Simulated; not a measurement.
# NB2Os3, revPBE0: a self-consistent calculation at fixed positions

Program: an electronic-structure code (development build), plane waves with its own PAW datasets. The cell is a known structure type with other elements put in, at an estimated volume. It was generated, and needn't be a real material.

## Input

Lengths are in Å, energies in eV and positions fractional. Keys for the starting density, mixing and convergence are left out.

```yaml
crystal:
  lattice:
    - [2.37890084, 4.12037447, 0.0]
    - [-2.37890084, 4.12037447, 0.0]
    - [0.0, 0.0, 2.87406948]
  atoms:
    - { symbol: "N", position: [0.0, 0.0, 0.0] }
    - { symbol: B, position: [0.3333, 0.3334, 0.0] }
    - { symbol: B, position: [0.6666, 0.6667, 0.0] }
    - { symbol: Os, position: [0.5, 0.5, 0.5], spin: 2.0 }
    - { symbol: Os, position: [0.5, 0.0, 0.5], spin: -2.0 }
    - { symbol: Os, position: [0.0, 0.5, 0.5], spin: 2.0 }
kpoints:
  mp_grid: { grid: [5, 5, 6], shift: [0, 0, 0] }
magnetization:
  spin_polarized: true
scf:
  occupations: { method: fermi_dirac }
hamiltonian:
  pseudopotentials: { kind: paw }
  xc: revpbe0
basis:
  ecutwfc: 420
```

## Result

- Free energy: -34852.2056 eV per cell, -5808.7009 eV per atom (its zero depends on the PAW datasets)
- Energy extrapolated to zero smearing: -34852.1922 eV per cell
- Valence electrons: 59
- k-points at the start of the run: 52
- Spin: collinear
- Total spin moment of the cell: about 1.6 μB

Electrons near each atom are the smooth valence density's integral over a sphere (radii in Å: N 1.02, B 1.15, Os 1.40). The spheres may overlap, only waves up to 11 Å⁻¹ are summed, and the values aren't ionic charges. The spin moments are the program's own, from other spheres that don't overlap.

| Atom | Electrons | Spin moment, μB |
|---|---|---|
| N 1 | 4.32 | 1.34 |
| B 2 | 4.54 | 0.01 |
| B 3 | 4.54 | 0.01 |
| Os 4 | 16.42 | 0.07 |
| Os 5 | 16.43 | 0.09 |
| Os 6 | 16.43 | 0.09 |

Long-wave Fourier components of the smooth valence density, as its integral over the cell times exp(-iG·r), in electrons:

| h k l | d, Å | Re | Im |
|---|---|---|---|
| 0 1 0 | 4.120 | -9.66 | 0.00 |
| 1 0 0 | 4.120 | -9.66 | 0.00 |
| 1 1 0 | 4.120 | -9.67 | 0.00 |
| 0 0 1 | 2.874 | -20.1 | 0.00 |
| 1 -1 0 | 2.379 | -2.38 | 0.00 |
| 1 2 0 | 2.379 | -2.38 | 0.00 |
| 2 1 0 | 2.379 | -2.38 | 0.00 |
| 0 1 1 | 2.357 | 8.30 | 0.00 |
| 0 1 -1 | 2.357 | 8.32 | 0.00 |
| 1 0 1 | 2.357 | 8.30 | 0.00 |
| 1 0 -1 | 2.357 | 8.32 | 0.00 |
| 1 1 1 | 2.357 | 8.30 | 0.00 |
| 1 1 -1 | 2.357 | 8.34 | 0.00 |
| 0 2 0 | 2.060 | 17.7 | 0.00 |

This state isn't known to be the ground state.
